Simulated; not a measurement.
# S2Tl4, r2SCAN: a self-consistent calculation at fixed positions

Program: an electronic-structure code (development build), plane waves with its own PAW datasets. The cell is disordered. It was generated, and needn't be a real material.

## Input

Lengths are in Å, energies in eV and positions fractional. Keys for the starting density, mixing and convergence are left out.

```yaml
crystal:
  lattice:
    - [5.589709, 0.166479, 0.277592]
    - [0.276467, 6.820503, -0.04199]
    - [-0.470419, -1.01962, 7.510119]
  atoms:
    - { symbol: S, position: [0.794179, 0.466427, 0.708646] }
    - { symbol: S, position: [0.838326, 0.031682, 0.064035] }
    - { symbol: Tl, position: [0.346982, 0.976485, 0.300667] }
    - { symbol: Tl, position: [0.317633, 0.25641, 0.892465] }
    - { symbol: Tl, position: [0.859097, 0.943883, 0.614822] }
    - { symbol: Tl, position: [0.827626, 0.550142, 0.191589] }
kpoints:
  mp_grid: { grid: [3, 3, 3], shift: [0.0, 0.5, 0.0] }
magnetization:
  spin_polarized: false
scf:
  occupations: { method: fermi_dirac }
  lower_state_search: "off"
hamiltonian:
  pseudopotentials: { kind: paw }
  xc: r2scan
basis:
  ecutwfc: 500
```

## Result

- Free energy: -47644.6928 eV per cell, -7940.7821 eV per atom (its zero depends on the PAW datasets)
- Energy extrapolated to zero smearing: -47644.6452 eV per cell
- Valence electrons: 64
- k-points at the start of the run: 14
- Spin: not polarised

Electrons near each atom are the smooth valence density's integral over a sphere (radii in Å: S 1.32, Tl 1.40). The spheres may overlap, only waves up to 11 Å⁻¹ are summed, and the values aren't ionic charges.

| Atom | Electrons |
|---|---|
| S 1 | 4.98 |
| S 2 | 5.03 |
| Tl 3 | 11.10 |
| Tl 4 | 11.09 |
| Tl 5 | 11.09 |
| Tl 6 | 11.09 |

Long-wave Fourier components of the smooth valence density, as its integral over the cell times exp(-iG·r), in electrons:

| h k l | d, Å | Re | Im |
|---|---|---|---|
| 0 0 1 | 7.516 | 4.47 | -3.56 |
| 0 1 0 | 6.741 | 10.4 | -4.39 |
| 1 0 0 | 5.585 | 5.31 | 8.43 |
| 0 1 -1 | 5.415 | -17.7 | -9.60 |
| 0 1 1 | 4.697 | 0.37 | -10.9 |
| 1 0 -1 | 4.498 | -0.96 | -7.19 |
| 1 0 1 | 4.468 | -3.94 | -1.76 |
| 1 1 0 | 4.452 | -13.6 | -3.01 |
| 1 -1 0 | 4.164 | 7.92 | -14.0 |
| 1 1 -1 | 4.009 | 9.42 | -4.63 |
| 1 -1 1 | 3.776 | -6.49 | 11.6 |
| 0 0 2 | 3.758 | -10.6 | -5.05 |
| 1 1 1 | 3.674 | -22.1 | 5.62 |
| 1 -1 -1 | 3.521 | 13.0 | -16.6 |

This state isn't known to be the ground state.
